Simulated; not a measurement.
# Sr2RuBe4, r2SCAN: a self-consistent calculation at fixed positions

Program: an electronic-structure code (development build), plane waves with its own PAW datasets. The cell is a known structure type with other elements put in, at an estimated volume. It was generated, and needn't be a real material.

## Input

Lengths are in Å, energies in eV and positions fractional. Keys for the starting density, mixing and convergence are left out.

```yaml
crystal:
  lattice:
    - [0.0, 3.87305575, 0.0]
    - [3.87305575, 0.0, 0.0]
    - [1.93652788, 1.93652788, -6.3543726]
  atoms:
    - { symbol: Sr, position: [0.3538, 0.3538, 0.2924] }
    - { symbol: Sr, position: [0.6462, 0.6462, 0.7076] }
    - { symbol: Ru, position: [0.0, 0.0, 0.0] }
    - { symbol: Be, position: [0.5, 0.0, 0.0] }
    - { symbol: Be, position: [0.0, 0.5, 0.0] }
    - { symbol: Be, position: [0.163, 0.163, 0.674] }
    - { symbol: Be, position: [0.837, 0.837, 0.326] }
kpoints:
  mp_grid: { grid: [5, 5, 3], shift: [0.0, 0.0, 0.0] }
magnetization:
  spin_polarized: false
scf:
  occupations: { method: gaussian, width: 0.0386 }
  lower_state_search: "off"
hamiltonian:
  pseudopotentials: { kind: paw }
  xc: r2scan
basis:
  ecutwfc: 500
```

## Result

- Free energy: -13365.8292 eV per cell, -1909.4042 eV per atom (its zero depends on the PAW datasets)
- Energy extrapolated to zero smearing: -13365.8268 eV per cell
- Valence electrons: 44
- k-points at the start of the run: 24
- Spin: not polarised

Electrons near each atom are the smooth valence density's integral over a sphere (radii in Å: Sr 1.40, Ru 1.40, Be 1.31). The spheres may overlap, only waves up to 11 Å⁻¹ are summed, and the values aren't ionic charges.

| Atom | Electrons |
|---|---|
| Sr 1 | 8.43 |
| Sr 2 | 8.43 |
| Ru 3 | 16.28 |
| Be 4 | 3.32 |
| Be 5 | 3.32 |
| Be 6 | 2.21 |
| Be 7 | 2.21 |

Long-wave Fourier components of the smooth valence density, as its integral over the cell times exp(-iG·r), in electrons:

| h k l | d, Å | Re | Im |
|---|---|---|---|
| 0 0 1 | 6.354 | 11.7 | 0.00 |
| 0 1 0 | 3.705 | 5.35 | 0.00 |
| 0 1 1 | 3.705 | 5.35 | 0.00 |
| 1 0 0 | 3.705 | 5.35 | 0.00 |
| 1 0 1 | 3.705 | 5.35 | 0.00 |
| 0 0 2 | 3.177 | 2.31 | 0.00 |
| 0 1 2 | 2.858 | 16.5 | 0.00 |
| 0 1 -1 | 2.858 | 16.5 | 0.00 |
| 1 0 2 | 2.858 | 16.5 | 0.00 |
| 1 0 -1 | 2.858 | 16.5 | 0.00 |
| 1 -1 0 | 2.739 | 17.1 | 0.00 |
| 1 1 1 | 2.739 | 17.1 | 0.00 |
| 1 1 0 | 2.515 | 5.20 | 0.00 |
| 1 1 2 | 2.515 | 5.21 | 0.00 |

This state isn't known to be the ground state.
